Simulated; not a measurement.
# Ag2Sn2Nb2, PBE: a self-consistent calculation at fixed positions

Program: an electronic-structure code (development build), plane waves with its own PAW datasets. The cell is a known structure type with other elements put in, then strained and with its atoms displaced. It was generated, and needn't be a real material.

## Input

Lengths are in Å, energies in eV and positions fractional. Keys for the starting density, mixing and convergence are left out.

```yaml
crystal:
  lattice:
    - [-2.146379, 3.31353, 3.722673]
    - [4.245288, 0.014342, -0.04059]
    - [2.16899, 3.423291, -3.809799]
  atoms:
    - { symbol: Ag, position: [0.90461, 0.698652, 0.531469] }
    - { symbol: Ag, position: [0.457802, 0.677331, 0.102428] }
    - { symbol: Sn, position: [0.31656, 0.008658, 0.289058] }
    - { symbol: Sn, position: [0.712251, 0.002547, 0.693011] }
    - { symbol: Nb, position: [0.311165, 0.312988, 0.700996] }
    - { symbol: Nb, position: [0.886175, 0.378962, 0.116131] }
kpoints:
  mp_grid: { grid: [4, 5, 4], shift: [0.5, 0.5, 0.0] }
magnetization:
  spin_polarized: false
scf:
  occupations: { method: fermi_dirac }
  lower_state_search: "off"
hamiltonian:
  pseudopotentials: { kind: paw }
  xc: pbe
basis:
  ecutwfc: 420
```

## Result

- Free energy: -36331.1666 eV per cell, -6055.1944 eV per atom (its zero depends on the PAW datasets)
- Energy extrapolated to zero smearing: -36331.0996 eV per cell
- Valence electrons: 92
- k-points at the start of the run: 40
- Spin: not polarised

Electrons near each atom are the smooth valence density's integral over a sphere (radii in Å: Ag 1.40, Sn 1.40, Nb 1.40). The spheres may overlap, only waves up to 11 Å⁻¹ are summed, and the values aren't ionic charges.

| Atom | Electrons |
|---|---|
| Ag 1 | 18.54 |
| Ag 2 | 18.58 |
| Sn 3 | 12.78 |
| Sn 4 | 12.74 |
| Nb 5 | 11.24 |
| Nb 6 | 11.17 |

Long-wave Fourier components of the smooth valence density, as its integral over the cell times exp(-iG·r), in electrons:

| h k l | d, Å | Re | Im |
|---|---|---|---|
| 0 0 1 | 5.073 | -5.11 | -4.02 |
| 1 0 0 | 4.945 | -5.56 | 2.79 |
| 1 0 -1 | 3.744 | -5.31 | -10.9 |
| 1 -1 -1 | 3.723 | -2.67 | 10.4 |
| 0 1 0 | 3.663 | -0.96 | 12.5 |
| 0 1 1 | 3.601 | -1.55 | -1.24 |
| 1 -1 0 | 3.581 | 0.89 | 1.06 |
| 1 0 1 | 3.368 | -24.5 | -0.49 |
| 1 -1 -2 | 2.635 | -12.8 | -5.38 |
| 2 -1 -1 | 2.591 | -12.4 | -4.12 |
| 0 1 -1 | 2.585 | -13.0 | -6.20 |
| 1 1 0 | 2.558 | -10.6 | -2.59 |
| 0 0 2 | 2.536 | -2.05 | -24.5 |
| 0 1 2 | 2.521 | -7.62 | 26.0 |

This state isn't known to be the ground state.
